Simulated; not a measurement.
# Cr2Co4, PBE: a self-consistent calculation at fixed positions

Program: an electronic-structure code (development build), plane waves with its own PAW datasets. The cell is a known structure type with other elements put in, then strained and with its atoms displaced. It was generated, and needn't be a real material.

## Input

Lengths are in Å, energies in eV and positions fractional. Keys for the starting density, mixing and convergence are left out.

```yaml
crystal:
  lattice:
    - [0.011225, 3.290447, 3.307168]
    - [3.279782, 0.011128, 3.307265]
    - [3.284345, 3.295106, 0.006565]
  atoms:
    - { symbol: Cr, position: [0.013245, 0.986908, 0.015372] }
    - { symbol: Cr, position: [0.264322, 0.23673, 0.265395] }
    - { symbol: Co, position: [0.675836, 0.620793, 0.543759] }
    - { symbol: Co, position: [0.110223, 0.605997, 0.653009] }
    - { symbol: Co, position: [0.637564, 0.594494, 0.10283] }
    - { symbol: Co, position: [0.62036, 0.093859, 0.654941] }
kpoints:
  mp_grid: { grid: [5, 5, 5], shift: [0.0, 0.5, 0.5] }
magnetization:
  spin_polarized: false
scf:
  occupations: { method: fermi_dirac }
  lower_state_search: "off"
hamiltonian:
  pseudopotentials: { kind: paw }
  xc: pbe
basis:
  ecutwfc: 420
```

## Result

- Free energy: -27258.1553 eV per cell, -4543.0259 eV per atom (its zero depends on the PAW datasets)
- Energy extrapolated to zero smearing: -27257.9485 eV per cell
- Valence electrons: 96
- k-points at the start of the run: 63
- Spin: not polarised

Electrons near each atom are the smooth valence density's integral over a sphere (radii in Å: Cr 1.40, Co 1.39). The spheres may overlap, only waves up to 11 Å⁻¹ are summed, and the values aren't ionic charges.

| Atom | Electrons |
|---|---|
| Cr 1 | 13.30 |
| Cr 2 | 13.30 |
| Co 3 | 17.24 |
| Co 4 | 17.26 |
| Co 5 | 17.35 |
| Co 6 | 17.20 |

Long-wave Fourier components of the smooth valence density, as its integral over the cell times exp(-iG·r), in electrons:

| h k l | d, Å | Re | Im |
|---|---|---|---|
| 1 1 1 | 3.809 | -6.81 | -11.1 |
| 0 0 1 | 3.799 | -8.50 | 6.67 |
| 0 1 0 | 3.792 | -9.49 | 8.47 |
| 1 0 0 | 3.792 | -5.01 | 12.2 |
| 1 1 0 | 3.304 | -8.08 | 0.08 |
| 1 0 1 | 3.287 | 0.73 | 0.40 |
| 0 1 1 | 3.276 | 1.61 | 1.15 |
| 2 1 1 | 2.333 | 14.9 | -0.59 |
| 1 2 1 | 2.329 | 14.7 | 0.92 |
| 0 1 -1 | 2.328 | 14.0 | -3.76 |
| 1 1 2 | 2.326 | 18.2 | -17.4 |
| 1 0 -1 | 2.324 | 12.1 | -5.99 |
| 1 -1 0 | 2.315 | 14.0 | -7.00 |
| 2 2 1 | 1.993 | 19.7 | -20.0 |

This state isn't known to be the ground state.
